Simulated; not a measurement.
# CaGa2, a composed functional: a self-consistent calculation at fixed positions

Program: an electronic-structure code (development build), plane waves with its own PAW datasets. The cell is a known structure type with other elements put in, then strained and with its atoms displaced. It was generated, and needn't be a real material.

## Input

Lengths are in Å, energies in eV and positions fractional. Keys for the starting density, mixing and convergence are left out.

```yaml
crystal:
  lattice:
    - [-0.01274, 2.936635, 2.974387]
    - [2.978452, -0.017678, 2.979325]
    - [2.975758, 2.93888, -0.014985]
  atoms:
    - { symbol: Ca, position: [0.000121, 0.015006, 0.984792] }
    - { symbol: Ga, position: [0.259, 0.231888, 0.271192] }
    - { symbol: Ga, position: [0.727376, 0.76556, 0.770082] }
kpoints:
  mp_grid: { grid: [3, 3, 3], shift: [0, 0, 0] }
magnetization:
  spin_polarized: false
scf:
  occupations: { method: fermi_dirac }
hamiltonian:
  pseudopotentials: { kind: paw }
  xc: { preset: r2scan0, exx: 0.123 }
basis:
  ecutwfc: 500
```

## Result

The hybrid ran on the mesh above. Its free energy and density were then corrected to a 5×5×5 mesh, by adding the change that an r2SCAN run showed between the two meshes.

- Free energy: -9398.3408 eV per cell, -3132.7803 eV per atom (its zero depends on the PAW datasets)
- Valence electrons: 36
- k-points at the start of the run: 14
- Spin: not polarised

Electrons near each atom are the smooth valence density's integral over a sphere (radii in Å: Ca 1.40, Ga 1.40). The spheres may overlap, only waves up to 11 Å⁻¹ are summed, and the values aren't ionic charges.

| Atom | Electrons |
|---|---|
| Ca 1 | 9.23 |
| Ga 2 | 12.28 |
| Ga 3 | 12.27 |

Long-wave Fourier components of the smooth valence density, as its integral over the cell times exp(-iG·r), in electrons:

| h k l | d, Å | Re | Im |
|---|---|---|---|
| 0 1 0 | 3.441 | 8.31 | -0.58 |
| 0 0 1 | 3.437 | 6.14 | 0.61 |
| 1 0 0 | 3.433 | 4.29 | -0.09 |
| 1 1 1 | 3.413 | 6.16 | 0.01 |
| 1 1 0 | 2.984 | -12.5 | -1.46 |
| 0 1 1 | 2.983 | -12.2 | 2.20 |
| 1 0 1 | 2.946 | -12.3 | 2.08 |
| 1 0 -1 | 2.114 | 18.0 | 2.11 |
| 1 2 1 | 2.106 | 18.1 | -1.37 |
| 0 1 -1 | 2.104 | 17.9 | 1.24 |
| 1 -1 0 | 2.102 | 17.9 | 0.84 |
| 1 1 2 | 2.091 | 17.8 | -2.61 |
| 2 1 1 | 2.090 | 18.1 | -0.52 |
| 1 1 -1 | 1.802 | 3.09 | -0.54 |

This state isn't known to be the ground state.
